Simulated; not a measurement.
# ScPd, HSE06: a self-consistent calculation at fixed positions

Program: an electronic-structure code (development build), plane waves with its own PAW datasets. The cell is a known structure type with other elements put in, at an estimated volume. It was generated, and needn't be a real material.

## Input

Lengths are in Å, energies in eV and positions fractional. Keys for the starting density, mixing and convergence are left out.

```yaml
crystal:
  lattice:
    - [0.0, 2.51296565, 2.51296565]
    - [2.51296565, 0.0, 2.51296565]
    - [2.51296565, 2.51296565, 0.0]
  atoms:
    - { symbol: Sc, position: [0.0, 0.0, 0.0] }
    - { symbol: Pd, position: [0.5, 0.5, 0.5], spin: 1.0 }
kpoints:
  mp_grid: { grid: [4, 4, 4], shift: [0, 0, 0] }
magnetization:
  spin_polarized: true
scf:
  occupations: { method: gaussian, width: 0.0415 }
hamiltonian:
  pseudopotentials: { kind: paw }
  xc: hse06
basis:
  ecutwfc: 420
```

## Result

The hybrid ran on the mesh above. Its free energy and density were then corrected to a 6×6×6 mesh, by adding the change that a PBE run showed between the two meshes.

- Free energy: -9111.8473 eV per cell, -4555.9236 eV per atom (its zero depends on the PAW datasets)
- Valence electrons: 29
- Spin: collinear
- Total spin moment of the cell: about 0.0 μB

Electrons near each atom are the smooth valence density's integral over a sphere (radii in Å: Sc 1.40, Pd 1.40). The spheres may overlap, only waves up to 11 Å⁻¹ are summed, and the values aren't ionic charges. The spin moments are the program's own, from other spheres that don't overlap.

| Atom | Electrons | Spin moment, μB |
|---|---|---|
| Sc 1 | 10.02 | 0.01 |
| Pd 2 | 17.77 | 0.00 |

Long-wave Fourier components of the smooth valence density, as the integral over the cell of the density times exp(-iG·r), in electrons:

| h k l | d, Å | Re | Im |
|---|---|---|---|
| 0 0 1 | 2.902 | -5.26 | 0.00 |
| 0 1 0 | 2.902 | -5.25 | 0.00 |
| 1 0 0 | 2.902 | -5.25 | 0.00 |
| 1 1 1 | 2.902 | -5.26 | 0.00 |
| 0 1 1 | 2.513 | 15.2 | 0.00 |
| 1 0 1 | 2.513 | 15.2 | 0.00 |
| 1 1 0 | 2.513 | 15.2 | 0.00 |
| 0 1 -1 | 1.777 | 9.44 | 0.00 |
| 1 0 -1 | 1.777 | 9.44 | 0.00 |
| 1 1 2 | 1.777 | 9.45 | 0.00 |
| 1 2 1 | 1.777 | 9.44 | 0.00 |
| 1 -1 0 | 1.777 | 9.45 | 0.00 |
| 2 1 1 | 1.777 | 9.44 | 0.00 |
| 0 1 2 | 1.515 | -1.83 | 0.00 |

This state isn't known to be the ground state. The atoms' spin moments are those before the correction to the finer mesh.
